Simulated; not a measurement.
# Ca3Li2Pb3, PBE: a self-consistent calculation at fixed positions

Program: an electronic-structure code (development build), plane waves with its own PAW datasets. The cell is a crystal's, with a point defect. It was generated, and needn't be a real material.

## Input

Lengths are in Å, energies in eV and positions fractional. Keys for the starting density, mixing and convergence are left out.

```yaml
crystal:
  lattice:
    - [2.586402, 4.24373, -0.150475]
    - [-2.476158, 4.180081, -0.047394]
    - [-0.229651, -0.254509, 11.064589]
  atoms:
    - { symbol: Ca, position: [0.053394, 0.975853, 0.34779] }
    - { symbol: Ca, position: [0.028314, 0.018692, 0.666047] }
    - { symbol: Ca, position: [0.02808, 0.959151, 0.990209] }
    - { symbol: Li, position: [0.627787, 0.754305, 0.195787] }
    - { symbol: Li, position: [0.701391, 0.611997, 0.777189] }
    - { symbol: Pb, position: [0.229383, 0.36456, 0.156689] }
    - { symbol: Pb, position: [0.234852, 0.446329, 0.854872] }
    - { symbol: Pb, position: [0.656734, 0.701994, 0.499663] }
kpoints:
  mp_grid: { grid: [4, 4, 2], shift: [0.5, 0.5, 0.5] }
magnetization:
  spin_polarized: false
scf:
  occupations: { method: fermi_dirac }
  lower_state_search: "off"
hamiltonian:
  pseudopotentials: { kind: paw }
  xc: pbe
basis:
  ecutwfc: 420
```

## Result

- Free energy: -41580.6463 eV per cell, -5197.5808 eV per atom (its zero depends on the PAW datasets)
- Energy extrapolated to zero smearing: -41580.5490 eV per cell
- Valence electrons: 78
- k-points at the start of the run: 16
- Spin: not polarised

Electrons near each atom are the smooth valence density's integral over a sphere (radii in Å: Ca 1.40, Li 1.40, Pb 1.40). The spheres may overlap, only waves up to 11 Å⁻¹ are summed, and the values aren't ionic charges.

| Atom | Electrons |
|---|---|
| Ca 1 | 8.40 |
| Ca 2 | 8.41 |
| Ca 3 | 8.53 |
| Li 4 | 2.68 |
| Li 5 | 2.78 |
| Pb 6 | 12.14 |
| Pb 7 | 12.21 |
| Pb 8 | 12.08 |

Long-wave Fourier components of the smooth valence density, as its integral over the cell times exp(-iG·r), in electrons:

| h k l | d, Å | Re | Im |
|---|---|---|---|
| 0 0 1 | 11.049 | 2.87 | 0.56 |
| 0 0 2 | 5.524 | 1.23 | 1.44 |
| 1 0 0 | 4.382 | 15.4 | -13.1 |
| 0 1 0 | 4.290 | 0.13 | 4.47 |
| 1 1 0 | 4.208 | -0.59 | 0.59 |
| 1 0 -1 | 4.158 | 7.49 | -19.6 |
| 0 1 1 | 4.013 | -8.56 | -15.5 |
| 1 0 1 | 3.994 | 4.03 | -16.1 |
| 1 1 -1 | 3.993 | -0.56 | 12.5 |
| 0 1 -1 | 3.984 | -5.73 | -9.77 |
| 1 1 1 | 3.874 | -2.92 | 21.4 |
| 0 0 3 | 3.683 | -10.1 | 0.66 |
| 1 0 -2 | 3.536 | -4.50 | 8.64 |
| 1 1 -2 | 3.424 | 5.19 | -10.8 |

This state isn't known to be the ground state.
